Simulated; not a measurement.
# Mn2O4Rb2, LDA with spin-orbit coupling: a self-consistent calculation at fixed positions

Program: an electronic-structure code (development build), plane waves with its own PAW datasets. The cell is a known structure type with other elements put in, then strained and with its atoms displaced. It was generated, and needn't be a real material.

## Input

Lengths are in Å, energies in eV and positions fractional. Keys for the starting density, mixing and convergence are left out.

```yaml
crystal:
  lattice:
    - [6.100596, -0.099447, -0.061454]
    - [-3.136422, 5.367457, -0.000521]
    - [0.003468, -3.576827, 5.027447]
  atoms:
    - { symbol: Mn, position: [0.379152, 0.754858, 0.096853], spin: 4.5, spin_axis: [0.00056, -0.57971, 0.81482] }
    - { symbol: Mn, position: [0.612032, 0.249922, 0.892024], spin: -4.5, spin_axis: [0.00056, -0.57971, 0.81482] }
    - { symbol: O, position: [0.509024, 0.018385, 0.517429] }
    - { symbol: O, position: [0.536369, 0.031801, 0.00231] }
    - { symbol: O, position: [0.013274, 0.486047, 0.012583] }
    - { symbol: O, position: [0.499195, 0.512511, 0.998984] }
    - { symbol: Rb, position: [0.122996, 0.259113, 0.372986] }
    - { symbol: Rb, position: [0.882112, 0.745027, 0.630496] }
kpoints:
  mp_grid: { grid: [4, 4, 4], shift: [0.5, 0.0, 0.0] }
magnetization:
  noncollinear: true
  spin_orbit: true
scf:
  occupations: { method: fermi_dirac }
hamiltonian:
  pseudopotentials: { kind: paw_fr }
  xc: lda
basis:
  ecutwfc: 420
```

## Result

- Free energy: -16246.5198 eV per cell, -2030.8150 eV per atom (its zero depends on the PAW datasets)
- Energy extrapolated to zero smearing: -16246.4639 eV per cell
- Valence electrons: 72
- k-points at the start of the run: 64
- Spin: spinor wavefunctions
- Total spin moment of the cell: about (2.3, -5.2, -1.0) μB

Electrons near each atom are the smooth valence density's integral over a sphere (radii in Å: Mn 1.40, O 0.95, Rb 1.40). The spheres may overlap, only waves up to 11 Å⁻¹ are summed, and the values aren't ionic charges. The spin moments are the program's own, under a smooth weight round each atom that overlaps its neighbours', so an atom can show some of a neighbour's spin and they needn't add up to the total.

| Atom | Electrons | Spin moment (x, y, z), μB |
|---|---|---|
| Mn 1 | 15.21 | 2.35, -2.04, 0.77 |
| Mn 2 | 15.66 | -0.40, -2.29, -1.63 |
| O 3 | 5.53 | 0.07, -0.28, -0.10 |
| O 4 | 5.74 | 0.12, -0.48, -0.17 |
| O 5 | 5.60 | 0.20, -0.35, -0.03 |
| O 6 | 5.61 | 0.18, -0.34, -0.05 |
| Rb 7 | 7.42 | 0.00, 0.00, 0.00 |
| Rb 8 | 7.41 | 0.00, 0.00, 0.00 |

Long-wave Fourier components of the smooth valence density, as its integral over the cell times exp(-iG·r), in electrons:

| h k l | d, Å | Re | Im |
|---|---|---|---|
| 1 -1 0 | 5.072 | -20.0 | 0.52 |
| 0 1 -1 | 5.031 | -16.5 | -0.72 |
| 0 0 1 | 5.005 | 22.6 | 0.94 |
| 1 0 0 | 4.890 | -20.5 | 0.39 |
| 1 -1 1 | 4.340 | -1.17 | 1.60 |
| 1 0 -1 | 4.333 | -4.60 | 1.43 |
| 0 1 0 | 4.312 | -0.27 | -1.72 |
| 1 -2 1 | 3.108 | 29.1 | -0.81 |
| 1 -1 -1 | 3.094 | -29.1 | 1.41 |
| 0 1 -2 | 3.085 | -28.2 | 0.62 |
| 2 -1 0 | 3.049 | 28.9 | 0.91 |
| 1 1 -1 | 3.021 | 28.8 | 0.21 |
| 1 0 1 | 3.012 | -28.7 | -1.54 |
| 1 -2 2 | 2.641 | 3.84 | -0.58 |

This state isn't known to be the ground state.
